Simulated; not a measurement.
# CdBa2, a composed functional: a self-consistent calculation at fixed positions

Program: an electronic-structure code (development build), plane waves with its own PAW datasets. The cell matches entry 1542138 of the Crystallography Open Database, at 1.000 times its volume per atom.

## Input

Lengths are in Å, energies in eV and positions fractional. Keys for the starting density, mixing and convergence are left out.

```yaml
crystal:
  lattice:
    - [0.0, 4.272545, 0.0]
    - [4.272545, 0.0, 0.0]
    - [2.136272, 2.136272, -7.600969]
  atoms:
    - { symbol: Cd, position: [0.0, 0.0, 0.0] }
    - { symbol: Ba, position: [0.37, 0.37, 0.26] }
    - { symbol: Ba, position: [0.63, 0.63, 0.74] }
kpoints:
  mp_grid: { grid: [3, 3, 1], shift: [0, 0, 0] }
magnetization:
  spin_polarized: false
scf:
  occupations: { method: fermi_dirac }
hamiltonian:
  pseudopotentials: { kind: paw }
  xc:
    exchange: pbe
    correlation: pbe
    exx: [{ coeff: 0.314, omega: 0.898 }, { coeff: 0.105 }]
basis:
  ecutwfc: 420
```

## Result

The hybrid ran on the mesh above. Its free energy and density were then corrected to a 5×5×3 mesh, by adding the change that a PBE run showed between the two meshes.

- Free energy: -20168.6250 eV per cell, -6722.8750 eV per atom (its zero depends on the PAW datasets)
- Valence electrons: 40
- k-points at the start of the run: 4
- Spin: not polarised

Electrons near each atom are the smooth valence density's integral over a sphere (radii in Å: Cd 1.40, Ba 1.40). The spheres may overlap, only waves up to 11 Å⁻¹ are summed, and the values aren't ionic charges.

| Atom | Electrons |
|---|---|
| Cd 1 | 18.72 |
| Ba 2 | 7.34 |
| Ba 3 | 7.34 |

Long-wave Fourier components of the smooth valence density, as its integral over the cell times exp(-iG·r), in electrons:

| h k l | d, Å | Re | Im |
|---|---|---|---|
| 0 0 1 | 7.601 | 17.7 | 0.00 |
| 0 1 0 | 4.113 | 8.76 | 0.00 |
| 0 1 1 | 4.113 | 8.79 | 0.00 |
| 1 0 0 | 4.113 | 8.76 | 0.00 |
| 1 0 1 | 4.113 | 8.79 | 0.00 |
| 0 0 2 | 3.800 | 5.93 | 0.00 |
| 0 1 2 | 3.266 | 20.2 | 0.00 |
| 1 0 2 | 3.266 | 20.2 | 0.00 |
| 0 1 -1 | 3.266 | 20.2 | 0.00 |
| 1 0 -1 | 3.266 | 20.2 | 0.00 |
| 1 1 1 | 3.021 | 20.4 | 0.00 |
| 1 -1 0 | 3.021 | 20.5 | 0.00 |
| 1 1 0 | 2.808 | 12.2 | 0.00 |
| 1 1 2 | 2.808 | 12.3 | 0.00 |

This state isn't known to be the ground state.
